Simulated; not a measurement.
# Ba4SeTl3, a composed functional: a self-consistent calculation at fixed positions

Program: an electronic-structure code (development build), plane waves with its own PAW datasets. The cell is a crystal's, with a point defect. It was generated, and needn't be a real material.

## Input

Lengths are in Å, energies in eV and positions fractional. Keys for the starting density, mixing and convergence are left out.

```yaml
crystal:
  lattice:
    - [4.029132, 4.120988, -4.084179]
    - [-4.035484, 4.041997, 3.998836]
    - [4.032165, -0.045847, 4.041365]
  atoms:
    - { symbol: Ba, position: [0.972563, 0.008223, 0.013204] }
    - { symbol: Ba, position: [0.492997, 0.49986, 0.063247] }
    - { symbol: Ba, position: [0.760102, 0.28848, 0.48879] }
    - { symbol: Ba, position: [0.220959, 0.726987, 0.486821] }
    - { symbol: Se, position: [0.262333, 0.243225, 0.516745] }
    - { symbol: Tl, position: [0.73444, 0.774698, 0.513886] }
    - { symbol: Tl, position: [0.495504, 0.956759, 0.95132] }
    - { symbol: Tl, position: [0.023492, 0.53787, 0.994925] }
kpoints:
  mp_grid: { grid: [3, 3, 3], shift: [0.0, 0.0, 0.0] }
magnetization:
  spin_polarized: false
scf:
  occupations: { method: gaussian, width: 0.1591 }
  lower_state_search: "off"
hamiltonian:
  pseudopotentials: { kind: paw }
  xc: { exchange: { b88: 0.15, rpw86: 0.85 }, correlation: pbe }
basis:
  ecutwfc: 420
```

## Result

- Free energy: -64068.4157 eV per cell, -8008.5520 eV per atom (its zero depends on the PAW datasets)
- Energy extrapolated to zero smearing: -64068.3797 eV per cell
- Valence electrons: 95
- k-points at the start of the run: 14
- Spin: not polarised

Electrons near each atom are the smooth valence density's integral over a sphere (radii in Å: Ba 1.40, Se 1.40, Tl 1.40). The spheres may overlap, only waves up to 11 Å⁻¹ are summed, and the values aren't ionic charges.

| Atom | Electrons |
|---|---|
| Ba 1 | 7.40 |
| Ba 2 | 7.42 |
| Ba 3 | 7.39 |
| Ba 4 | 7.43 |
| Se 5 | 14.96 |
| Tl 6 | 11.39 |
| Tl 7 | 11.37 |
| Tl 8 | 11.42 |

Long-wave Fourier components of the smooth valence density, as its integral over the cell times exp(-iG·r), in electrons:

| h k l | d, Å | Re | Im |
|---|---|---|---|
| 1 0 0 | 6.683 | -0.57 | -4.32 |
| 0 1 0 | 6.597 | -0.70 | 1.90 |
| 1 -1 0 | 5.709 | 3.42 | 2.93 |
| 0 0 1 | 5.708 | -4.44 | 1.61 |
| 1 0 -1 | 4.372 | 0.62 | 3.89 |
| 0 1 -1 | 4.342 | 0.27 | 3.57 |
| 1 0 1 | 4.310 | 1.86 | 1.72 |
| 0 1 1 | 4.292 | -0.16 | 12.5 |
| 1 1 0 | 4.081 | -18.5 | 2.72 |
| 1 -1 -1 | 4.041 | -17.9 | 5.51 |
| 1 -1 1 | 4.032 | -19.0 | 0.57 |
| 2 -1 0 | 3.467 | -5.99 | -4.33 |
| 1 -2 0 | 3.431 | 7.67 | 12.3 |
| 1 1 -1 | 3.345 | 4.60 | 7.24 |

This state isn't known to be the ground state.
